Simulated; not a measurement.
# O2GdDyS, r2SCAN: a self-consistent calculation at fixed positions

Program: an electronic-structure code (development build), plane waves with its own PAW datasets. The cell is a crystal's, with a point defect. It was generated, and needn't be a real material.

## Input

Lengths are in Å, energies in eV and positions fractional. Keys for the starting density, mixing and convergence are left out.

```yaml
crystal:
  lattice:
    - [1.940519, 3.308347, -0.004342]
    - [-1.899845, 3.284864, -0.019262]
    - [0.025819, -0.023582, 6.486996]
  atoms:
    - { symbol: O, position: [0.330986, 0.35023, 0.364183] }
    - { symbol: O, position: [0.638561, 0.698575, 0.626337] }
    - { symbol: Gd, position: [0.696359, 0.638509, 0.250116], spin: 7.0 }
    - { symbol: Dy, position: [0.323333, 0.319775, 0.726646], spin: -5.0 }
    - { symbol: S, position: [0.002345, 0.994133, 0.999676] }
kpoints:
  mp_grid: { grid: [5, 5, 3], shift: [0.0, 0.0, 0.5] }
magnetization:
  spin_polarized: true
scf:
  occupations: { method: methfessel_paxton, width: 0.0681 }
hamiltonian:
  pseudopotentials: { kind: paw }
  xc: r2scan
basis:
  ecutwfc: 500
```

## Result

- Free energy: -22018.7415 eV per cell, -4403.7483 eV per atom (its zero depends on the PAW datasets)
- Energy extrapolated to zero smearing: -22018.7415 eV per cell
- Valence electrons: 56
- k-points at the start of the run: 38
- Spin: collinear
- Total spin moment of the cell: about 2.0 μB

Electrons near each atom are the smooth valence density's integral over a sphere (radii in Å: O 0.95, Gd 1.40, Dy 1.40, S 1.32). The spheres may overlap, only waves up to 11 Å⁻¹ are summed, and the values aren't ionic charges. The spin moments are the program's own, from other spheres that don't overlap.

| Atom | Electrons | Spin moment, μB |
|---|---|---|
| O 1 | 5.73 | -0.03 |
| O 2 | 5.73 | -0.01 |
| Gd 3 | 15.79 | 6.83 |
| Dy 4 | 17.82 | -4.87 |
| S 5 | 5.59 | -0.01 |

Long-wave Fourier components of the smooth valence density, as its integral over the cell times exp(-iG·r), in electrons:

| h k l | d, Å | Re | Im |
|---|---|---|---|
| 0 0 1 | 6.487 | -5.27 | 1.64 |
| 1 0 0 | 3.336 | -12.1 | -1.94 |
| 0 1 0 | 3.301 | -14.2 | -2.68 |
| 1 1 0 | 3.296 | -15.5 | 1.11 |
| 0 0 2 | 3.243 | -21.4 | -3.83 |
| 1 0 1 | 2.971 | 22.3 | -0.70 |
| 1 0 -1 | 2.963 | -8.22 | 4.25 |
| 0 1 -1 | 2.954 | -6.90 | -1.31 |
| 1 1 -1 | 2.947 | 19.2 | 1.30 |
| 1 1 1 | 2.930 | -5.82 | -4.00 |
| 0 1 1 | 2.929 | 19.2 | 3.49 |
| 1 0 2 | 2.329 | 12.2 | 3.36 |
| 0 1 -2 | 2.326 | 7.33 | 2.79 |
| 1 0 -2 | 2.322 | 5.33 | -0.42 |

This state isn't known to be the ground state. An open f shell has many self-consistent states, and a run often ends in a higher one.
